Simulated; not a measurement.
# Cr2O2Br2, PBE0: a self-consistent calculation at fixed positions

Program: an electronic-structure code (development build), plane waves with its own PAW datasets. The cell is a known structure type with other elements put in, at an estimated volume. It was generated, and needn't be a real material.

## Input

Lengths are in Å, energies in eV and positions fractional. Keys for the starting density, mixing and convergence are left out.

```yaml
crystal:
  lattice:
    - [3.759085, 0.0, 0.0]
    - [0.0, 3.36575, 0.0]
    - [0.0, 0.0, 8.389481]
  atoms:
    - { symbol: Cr, position: [0.25, 0.25, 0.104], spin: 3.0 }
    - { symbol: Cr, position: [0.75, 0.75, 0.896], spin: 3.0 }
    - { symbol: O, position: [0.25, 0.75, 0.963] }
    - { symbol: O, position: [0.75, 0.25, 0.037] }
    - { symbol: Br, position: [0.25, 0.75, 0.328] }
    - { symbol: Br, position: [0.75, 0.25, 0.672] }
kpoints:
  mp_grid: { grid: [5, 5, 2], shift: [0, 0, 0] }
magnetization:
  spin_polarized: true
scf:
  occupations: { method: fermi_dirac }
hamiltonian:
  pseudopotentials: { kind: paw }
  xc: pbe0
basis:
  ecutwfc: 420
```

## Result

- Free energy: -13463.3429 eV per cell, -2243.8905 eV per atom (its zero depends on the PAW datasets)
- Energy extrapolated to zero smearing: -13463.3429 eV per cell
- Valence electrons: 54
- k-points at the start of the run: 18
- Spin: collinear
- Total spin moment of the cell: about 6.0 μB

Electrons near each atom are the smooth valence density's integral over a sphere (radii in Å: Cr 1.40, O 0.95, Br 1.40). The spheres may overlap, only waves up to 11 Å⁻¹ are summed, and the values aren't ionic charges. The spin moments are the program's own, from other spheres that don't overlap.

| Atom | Electrons | Spin moment, μB |
|---|---|---|
| Cr 1 | 13.62 | 2.48 |
| Cr 2 | 13.62 | 2.48 |
| O 3 | 5.80 | 0.00 |
| O 4 | 5.80 | 0.00 |
| Br 5 | 6.14 | -0.03 |
| Br 6 | 6.14 | -0.03 |

Long-wave Fourier components of the smooth valence density, as its integral over the cell times exp(-iG·r), in electrons:

| h k l | d, Å | Re | Im |
|---|---|---|---|
| 0 0 1 | 8.389 | 26.1 | 0.00 |
| 0 0 2 | 4.195 | 9.96 | 0.00 |
| 1 0 1 | 3.430 | -16.1 | 0.00 |
| 1 0 -1 | 3.430 | 16.1 | 0.00 |
| 0 1 1 | 3.124 | -8.15 | 0.00 |
| 0 1 -1 | 3.124 | 8.15 | 0.00 |
| 1 0 2 | 2.800 | -9.21 | 0.00 |
| 1 0 -2 | 2.800 | 9.21 | 0.00 |
| 0 0 3 | 2.796 | 4.86 | 0.00 |
| 0 1 2 | 2.625 | -23.5 | 0.00 |
| 0 1 -2 | 2.625 | 23.5 | 0.00 |
| 1 1 0 | 2.507 | -4.66 | 0.00 |
| 1 -1 0 | 2.507 | 4.66 | 0.00 |
| 1 1 1 | 2.402 | -6.65 | 0.00 |

This state isn't known to be the ground state. A hybrid can settle in a wrong state on a partly filled d or f shell, so these values are doubtful.
